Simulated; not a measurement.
# Mo2Zn2O8, LDA: a self-consistent calculation at fixed positions

Program: an electronic-structure code (development build), plane waves with its own PAW datasets. The cell matches entry 2240887 of the Crystallography Open Database, at 0.980 times its volume per atom.

## Input

Lengths are in Å, energies in eV and positions fractional. Keys for the starting density, mixing and convergence are left out.

```yaml
crystal:
  lattice:
    - [4.66563512, 0.0, 0.0]
    - [0.0, 5.69847049, 0.0]
    - [-0.02639689, 0.0, 4.86220157]
  atoms:
    - { symbol: Mo, position: [0.0, 0.8119, 0.25] }
    - { symbol: Mo, position: [0.0, 0.1881, 0.75] }
    - { symbol: Zn, position: [0.5, 0.69182, 0.75] }
    - { symbol: Zn, position: [0.5, 0.30818, 0.25] }
    - { symbol: O, position: [0.2538, 0.6236, 0.4014] }
    - { symbol: O, position: [0.7462, 0.6236, 0.0986] }
    - { symbol: O, position: [0.7462, 0.3764, 0.5986] }
    - { symbol: O, position: [0.2538, 0.3764, 0.9014] }
    - { symbol: O, position: [0.7835, 0.895, 0.5603] }
    - { symbol: O, position: [0.2165, 0.895, 0.9397] }
    - { symbol: O, position: [0.2165, 0.105, 0.4397] }
    - { symbol: O, position: [0.7835, 0.105, 0.0603] }
kpoints:
  mp_grid: { grid: [4, 3, 4], shift: [0.0, 0.5, 0.0] }
magnetization:
  spin_polarized: false
scf:
  occupations: { method: fermi_dirac, width: 0.0284 }
  lower_state_search: "off"
hamiltonian:
  pseudopotentials: { kind: paw }
  xc: lda
basis:
  ecutwfc: 420
```

## Result

- Free energy: -20622.2093 eV per cell, -1718.5174 eV per atom (its zero depends on the PAW datasets)
- Energy extrapolated to zero smearing: -20622.2093 eV per cell
- Valence electrons: 100
- k-points at the start of the run: 20
- Spin: not polarised

Electrons near each atom are the smooth valence density's integral over a sphere (radii in Å: Mo 1.40, Zn 1.40, O 0.95). The spheres may overlap, only waves up to 11 Å⁻¹ are summed, and the values aren't ionic charges.

| Atom | Electrons |
|---|---|
| Mo 1 | 14.16 |
| Mo 2 | 14.16 |
| Zn 3 | 11.58 |
| Zn 4 | 11.58 |
| O 5 | 5.74 |
| O 6 | 5.74 |
| O 7 | 5.74 |
| O 8 | 5.74 |
| O 9 | 5.75 |
| O 10 | 5.75 |
| O 11 | 5.75 |
| O 12 | 5.75 |

Long-wave Fourier components of the smooth valence density, as its integral over the cell times exp(-iG·r), in electrons:

| h k l | d, Å | Re | Im |
|---|---|---|---|
| 0 1 0 | 5.699 | 2.83 | 0.00 |
| 1 0 0 | 4.666 | 4.66 | 0.00 |
| 0 1 1 | 3.699 | 2.91 | 0.00 |
| 0 1 -1 | 3.699 | -2.91 | 0.00 |
| 1 1 0 | 3.610 | 16.7 | 0.00 |
| 1 -1 0 | 3.610 | 16.7 | 0.00 |
| 1 1 -1 | 2.904 | -27.9 | 0.00 |
| 1 -1 -1 | 2.904 | 27.9 | 0.00 |
| 1 1 1 | 2.893 | 27.4 | 0.00 |
| 1 -1 1 | 2.893 | -27.4 | 0.00 |
| 0 2 0 | 2.849 | -17.8 | 0.00 |
| 0 2 1 | 2.458 | 4.07 | 0.00 |
| 0 2 -1 | 2.458 | -4.07 | 0.00 |
| 1 2 0 | 2.432 | 3.39 | 0.00 |

This state isn't known to be the ground state.
